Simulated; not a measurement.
# Rb2Au2Te2, r2SCAN: a self-consistent calculation at fixed positions

Program: an electronic-structure code (development build), plane waves with its own PAW datasets. The cell is a known structure type with other elements put in, then strained and with its atoms displaced. It was generated, and needn't be a real material.

## Input

Lengths are in Å, energies in eV and positions fractional. Keys for the starting density, mixing and convergence are left out.

```yaml
crystal:
  lattice:
    - [3.413291, 3.943528, -0.059877]
    - [3.655431, -4.141529, 0.099262]
    - [-0.03913, 0.129287, -7.18126]
  atoms:
    - { symbol: Rb, position: [0.347948, 0.636498, 0.75598] }
    - { symbol: Rb, position: [0.621526, 0.421799, 0.240521] }
    - { symbol: Au, position: [0.988871, 0.997464, 0.99185] }
    - { symbol: Au, position: [0.041706, 0.011305, 0.504285] }
    - { symbol: Te, position: [0.796, 0.206222, 0.736573] }
    - { symbol: Te, position: [0.178241, 0.832583, 0.246863] }
kpoints:
  mp_grid: { grid: [4, 4, 3], shift: [0.0, 0.0, 0.5] }
magnetization:
  spin_polarized: false
scf:
  occupations: { method: gaussian, width: 0.0803 }
  lower_state_search: "off"
hamiltonian:
  pseudopotentials: { kind: paw }
  xc: r2scan
basis:
  ecutwfc: 500
```

## Result

- Free energy: -46875.0318 eV per cell, -7812.5053 eV per atom (its zero depends on the PAW datasets)
- Energy extrapolated to zero smearing: -46875.0318 eV per cell
- Valence electrons: 88
- k-points at the start of the run: 26
- Spin: not polarised

Electrons near each atom are the smooth valence density's integral over a sphere (radii in Å: Rb 1.40, Au 1.40, Te 1.40). The spheres may overlap, only waves up to 11 Å⁻¹ are summed, and the values aren't ionic charges.

| Atom | Electrons |
|---|---|
| Rb 1 | 7.48 |
| Rb 2 | 7.47 |
| Au 3 | 18.11 |
| Au 4 | 18.33 |
| Te 5 | 14.43 |
| Te 6 | 14.72 |

Long-wave Fourier components of the smooth valence density, as the integral over the cell of the density times exp(-iG·r), in electrons:

| h k l | d, Å | Re | Im |
|---|---|---|---|
| 0 0 1 | 7.177 | -0.19 | 1.32 |
| 0 1 0 | 5.472 | 32.5 | -0.23 |
| 1 0 0 | 5.168 | 32.3 | -3.07 |
| 0 1 -1 | 4.421 | -15.7 | 2.77 |
| 0 1 1 | 4.285 | 14.3 | 2.25 |
| 1 0 1 | 4.228 | -13.5 | 3.89 |
| 1 0 -1 | 4.161 | 13.3 | 3.55 |
| 1 -1 0 | 4.035 | 12.3 | -5.25 |
| 0 0 2 | 3.588 | -4.98 | -1.84 |
| 1 -1 1 | 3.575 | -23.3 | -2.22 |
| 1 1 0 | 3.530 | 56.6 | -4.91 |
| 1 -1 -1 | 3.463 | 24.5 | 7.08 |
| 1 1 -1 | 3.179 | 2.52 | 3.93 |
| 1 1 1 | 3.156 | -1.64 | 5.98 |

This state isn't known to be the ground state.
